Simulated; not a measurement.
# Co2TiGe, a composed functional: a self-consistent calculation at fixed positions

Program: an electronic-structure code (development build), plane waves with its own PAW datasets. The cell is a known structure type with other elements put in, at an estimated volume. It was generated, and needn't be a real material.

## Input

Lengths are in Å, energies in eV and positions fractional. Keys for the starting density, mixing and convergence are left out.

```yaml
crystal:
  lattice:
    - [0.0, 2.929171, 2.929171]
    - [2.929171, 0.0, 2.929171]
    - [2.929171, 2.929171, 0.0]
  atoms:
    - { symbol: Co, position: [0.25, 0.25, 0.25], spin: 3.0 }
    - { symbol: Co, position: [0.75, 0.75, 0.75], spin: 3.0 }
    - { symbol: Ti, position: [0.5, 0.5, 0.5], spin: 1.0 }
    - { symbol: Ge, position: [0.0, 0.0, 0.0] }
kpoints:
  mp_grid: { grid: [3, 3, 3], shift: [0, 0, 0] }
magnetization:
  spin_polarized: true
scf:
  occupations: { method: fermi_dirac }
hamiltonian:
  pseudopotentials: { kind: paw }
  xc: { exchange: pbesol, correlation: pbesol, exx: { coeff: 0.212 } }
basis:
  ecutwfc: 420
```

## Result

The hybrid ran on the mesh above. Its free energy and density were then corrected to a 5×5×5 mesh, by adding the change that a PBEsol run showed between the two meshes.

- Free energy: -16945.2383 eV per cell, -4236.3096 eV per atom (its zero depends on the PAW datasets)
- Valence electrons: 60
- k-points at the start of the run: 4
- Spin: collinear
- Total spin moment of the cell: about 1.9 μB

Electrons near each atom are the smooth valence density's integral over a sphere (radii in Å: Co 1.39, Ti 1.40, Ge 1.40). The spheres may overlap, only waves up to 11 Å⁻¹ are summed, and the values aren't ionic charges. The spin moments are the program's own, from other spheres that don't overlap.

| Atom | Electrons | Spin moment, μB |
|---|---|---|
| Co 1 | 17.13 | 1.38 |
| Co 2 | 17.13 | 1.38 |
| Ti 3 | 11.36 | -0.41 |
| Ge 4 | 13.48 | 0.03 |

Long-wave Fourier components of the smooth valence density, as its integral over the cell times exp(-iG·r), in electrons:

| h k l | d, Å | Re | Im |
|---|---|---|---|
| 0 0 1 | 3.382 | 2.38 | 0.00 |
| 0 1 0 | 3.382 | 2.38 | 0.00 |
| 1 0 0 | 3.382 | 2.38 | 0.00 |
| 1 1 1 | 3.382 | 2.38 | 0.00 |
| 0 1 1 | 2.929 | -8.34 | 0.00 |
| 1 0 1 | 2.929 | -8.34 | 0.00 |
| 1 1 0 | 2.929 | -8.34 | 0.00 |
| 0 1 -1 | 2.071 | 32.1 | 0.00 |
| 1 0 -1 | 2.071 | 32.1 | 0.00 |
| 1 1 2 | 2.071 | 32.1 | 0.00 |
| 1 -1 0 | 2.071 | 32.1 | 0.00 |
| 1 2 1 | 2.071 | 32.1 | 0.00 |
| 2 1 1 | 2.071 | 32.1 | 0.00 |
| 1 1 -1 | 1.766 | 2.57 | 0.00 |

This state isn't known to be the ground state.
